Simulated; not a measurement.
# Rh2Sb4, ωPBEh: a self-consistent calculation at fixed positions

Program: an electronic-structure code (development build), plane waves with its own PAW datasets. The cell is a known structure type with other elements put in, at an estimated volume. It was generated, and needn't be a real material.

## Input

Lengths are in Å, energies in eV and positions fractional. Keys for the starting density, mixing and convergence are left out.

```yaml
crystal:
  lattice:
    - [5.925822, 0.0, 0.0]
    - [0.0, 6.645616, 0.0]
    - [0.0, 0.0, 3.165337]
  atoms:
    - { symbol: Rh, position: [0.0, 0.0, 0.0] }
    - { symbol: Rh, position: [0.5, 0.5, 0.5] }
    - { symbol: Sb, position: [0.1812, 0.359, 0.0] }
    - { symbol: Sb, position: [0.8188, 0.641, 0.0] }
    - { symbol: Sb, position: [0.6812, 0.141, 0.5] }
    - { symbol: Sb, position: [0.3188, 0.859, 0.5] }
kpoints:
  mp_grid: { grid: [2, 2, 4], shift: [0, 0, 0] }
magnetization:
  spin_polarized: false
scf:
  occupations: { method: fermi_dirac, width: 0.0312 }
hamiltonian:
  pseudopotentials: { kind: paw }
  xc: wpbeh
basis:
  ecutwfc: 420
```

## Result

The hybrid ran on the mesh above. Its free energy and density were then corrected to a 3×3×6 mesh, by adding the change that a PBE run showed between the two meshes.

- Free energy: -38749.9483 eV per cell, -6458.3247 eV per atom (its zero depends on the PAW datasets)
- Valence electrons: 94
- k-points at the start of the run: 12
- Spin: not polarised

Electrons near each atom are the smooth valence density's integral over a sphere (radii in Å: Rh 1.40, Sb 1.40). The spheres may overlap, only waves up to 11 Å⁻¹ are summed, and the values aren't ionic charges.

| Atom | Electrons |
|---|---|
| Rh 1 | 16.57 |
| Rh 2 | 16.57 |
| Sb 3 | 13.21 |
| Sb 4 | 13.21 |
| Sb 5 | 13.21 |
| Sb 6 | 13.21 |

Long-wave Fourier components of the smooth valence density, as the integral over the cell of the density times exp(-iG·r), in electrons:

| h k l | d, Å | Re | Im |
|---|---|---|---|
| 1 1 0 | 4.423 | 15.3 | 0.00 |
| 1 -1 0 | 4.423 | 15.3 | 0.00 |
| 0 2 0 | 3.323 | 15.7 | 0.00 |
| 2 0 0 | 2.963 | -1.36 | 0.00 |
| 1 2 0 | 2.898 | 30.5 | 0.00 |
| 1 -2 0 | 2.898 | -30.5 | 0.00 |
| 0 1 1 | 2.858 | -0.94 | 0.00 |
| 0 1 -1 | 2.858 | -0.94 | 0.00 |
| 1 0 1 | 2.792 | 34.2 | 0.00 |
| 1 0 -1 | 2.792 | 34.2 | 0.00 |
| 2 1 0 | 2.706 | -19.1 | 0.00 |
| 2 -1 0 | 2.706 | 19.1 | 0.00 |
| 1 1 1 | 2.574 | -21.7 | 0.00 |
| 1 1 -1 | 2.574 | -21.7 | 0.00 |

This state isn't known to be the ground state.
